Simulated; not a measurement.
# Bi4Ga6, r2SCAN: a self-consistent calculation at fixed positions

Program: an electronic-structure code (development build), plane waves with its own PAW datasets. The cell is a known structure type with other elements put in, then strained and with its atoms displaced. It was generated, and needn't be a real material.

## Input

Lengths are in Å, energies in eV and positions fractional. Keys for the starting density, mixing and convergence are left out.

```yaml
crystal:
  lattice:
    - [4.205643, 4.239696, 0.07696]
    - [4.160033, -4.195159, -0.017996]
    - [2.152115, -0.078308, -7.97703]
  atoms:
    - { symbol: Bi, position: [0.877154, 0.286156, 0.81617] }
    - { symbol: Bi, position: [0.682662, 0.103839, 0.655423] }
    - { symbol: Bi, position: [0.13324, 0.686881, 0.146795] }
    - { symbol: Bi, position: [0.319846, 0.876723, 0.320265] }
    - { symbol: Ga, position: [0.772803, 0.682342, 0.506309] }
    - { symbol: Ga, position: [0.348271, 0.258066, 0.001737] }
    - { symbol: Ga, position: [0.236532, 0.351586, 0.48825] }
    - { symbol: Ga, position: [0.653522, 0.781191, 0.009625] }
    - { symbol: Ga, position: [0.159451, 0.837074, 0.759218] }
    - { symbol: Ga, position: [0.809844, 0.186923, 0.24021] }
kpoints:
  mp_grid: { grid: [3, 3, 3], shift: [0.5, 0.0, 0.0] }
magnetization:
  spin_polarized: false
scf:
  occupations: { method: fermi_dirac }
  lower_state_search: "off"
hamiltonian:
  pseudopotentials: { kind: paw }
  xc: r2scan
basis:
  ecutwfc: 500
```

## Result

- Free energy: -72376.8067 eV per cell, -7237.6807 eV per atom (its zero depends on the PAW datasets)
- Energy extrapolated to zero smearing: -72376.7271 eV per cell
- Valence electrons: 138
- k-points at the start of the run: 14
- Spin: not polarised

Electrons near each atom are the smooth valence density's integral over a sphere (radii in Å: Bi 1.40, Ga 1.40). The spheres may overlap, only waves up to 11 Å⁻¹ are summed, and the values aren't ionic charges.

| Atom | Electrons |
|---|---|
| Bi 1 | 13.18 |
| Bi 2 | 13.16 |
| Bi 3 | 13.10 |
| Bi 4 | 13.09 |
| Ga 5 | 11.66 |
| Ga 6 | 11.66 |
| Ga 7 | 11.64 |
| Ga 8 | 11.69 |
| Ga 9 | 11.63 |
| Ga 10 | 11.58 |

Long-wave Fourier components of the smooth valence density, as its integral over the cell times exp(-iG·r), in electrons:

| h k l | d, Å | Re | Im |
|---|---|---|---|
| 0 0 1 | 7.990 | 1.76 | -0.70 |
| 1 0 0 | 5.886 | 6.65 | 0.53 |
| 0 1 0 | 5.792 | 11.5 | 0.76 |
| 0 1 1 | 5.202 | 12.9 | 3.91 |
| 1 0 1 | 5.175 | -15.7 | 1.12 |
| 1 0 -1 | 4.397 | 10.0 | -6.99 |
| 0 1 -1 | 4.304 | -8.85 | -2.07 |
| 1 -1 0 | 4.216 | -17.1 | 4.64 |
| 1 1 1 | 4.047 | 3.09 | 1.56 |
| 1 1 0 | 4.046 | -0.43 | 6.06 |
| 0 0 2 | 3.995 | 0.81 | -4.67 |
| 1 -1 -1 | 3.764 | -4.25 | -3.45 |
| 1 -1 1 | 3.695 | 1.59 | 2.57 |
| 0 1 2 | 3.641 | -16.6 | 2.89 |

This state isn't known to be the ground state.
